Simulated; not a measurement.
# TaS2Pb, PBE: a self-consistent calculation at fixed positions

Program: an electronic-structure code (development build), plane waves with its own PAW datasets. The cell is a known structure type with other elements put in, at an estimated volume. It was generated, and needn't be a real material.

## Input

Lengths are in Å, energies in eV and positions fractional. Keys for the starting density, mixing and convergence are left out.

```yaml
crystal:
  lattice:
    - [3.289151, 0.0, 0.0]
    - [-1.644575, 2.848491, 0.0]
    - [0.0, 0.0, 8.939988]
  atoms:
    - { symbol: Ta, position: [0.3333, 0.6667, 0.5] }
    - { symbol: S, position: [0.0, 0.0, 0.31] }
    - { symbol: S, position: [0.0, 0.0, 0.69] }
    - { symbol: Pb, position: [0.0, 0.0, 0.0] }
kpoints:
  mp_grid: { grid: [6, 6, 2], shift: [0.0, 0.0, 0.5] }
magnetization:
  spin_polarized: false
scf:
  occupations: { method: fermi_dirac }
  lower_state_search: "off"
hamiltonian:
  pseudopotentials: { kind: paw }
  xc: pbe
basis:
  ecutwfc: 420
```

## Result

- Free energy: -23645.9874 eV per cell, -5911.4969 eV per atom (its zero depends on the PAW datasets)
- Energy extrapolated to zero smearing: -23645.9568 eV per cell
- Valence electrons: 39
- k-points at the start of the run: 13
- Spin: not polarised

Electrons near each atom are the smooth valence density's integral over a sphere (radii in Å: Ta 1.40, S 1.32, Pb 1.40). The spheres may overlap, only waves up to 11 Å⁻¹ are summed, and the values aren't ionic charges.

| Atom | Electrons |
|---|---|
| Ta 1 | 11.18 |
| S 2 | 5.46 |
| S 3 | 5.46 |
| Pb 4 | 12.02 |

Long-wave Fourier components of the smooth valence density, as the integral over the cell of the density times exp(-iG·r), in electrons:

| h k l | d, Å | Re | Im |
|---|---|---|---|
| 0 0 1 | 8.940 | -3.09 | 0.00 |
| 0 0 2 | 4.470 | 13.4 | 0.00 |
| 0 0 3 | 2.980 | 5.81 | 0.00 |
| 0 1 0 | 2.849 | 8.72 | 5.29 |
| 1 0 0 | 2.849 | 8.72 | -5.29 |
| 1 -1 0 | 2.849 | 8.72 | 5.29 |
| 0 1 1 | 2.714 | 7.94 | -4.94 |
| 0 1 -1 | 2.714 | 7.94 | -4.94 |
| 1 0 1 | 2.714 | 7.94 | 4.94 |
| 1 0 -1 | 2.714 | 7.94 | 4.94 |
| 1 -1 1 | 2.714 | 7.94 | -4.94 |
| 1 -1 -1 | 2.714 | 7.94 | -4.94 |
| 0 1 2 | 2.402 | 0.98 | 4.11 |
| 0 1 -2 | 2.402 | 0.98 | 4.11 |

This state isn't known to be the ground state.
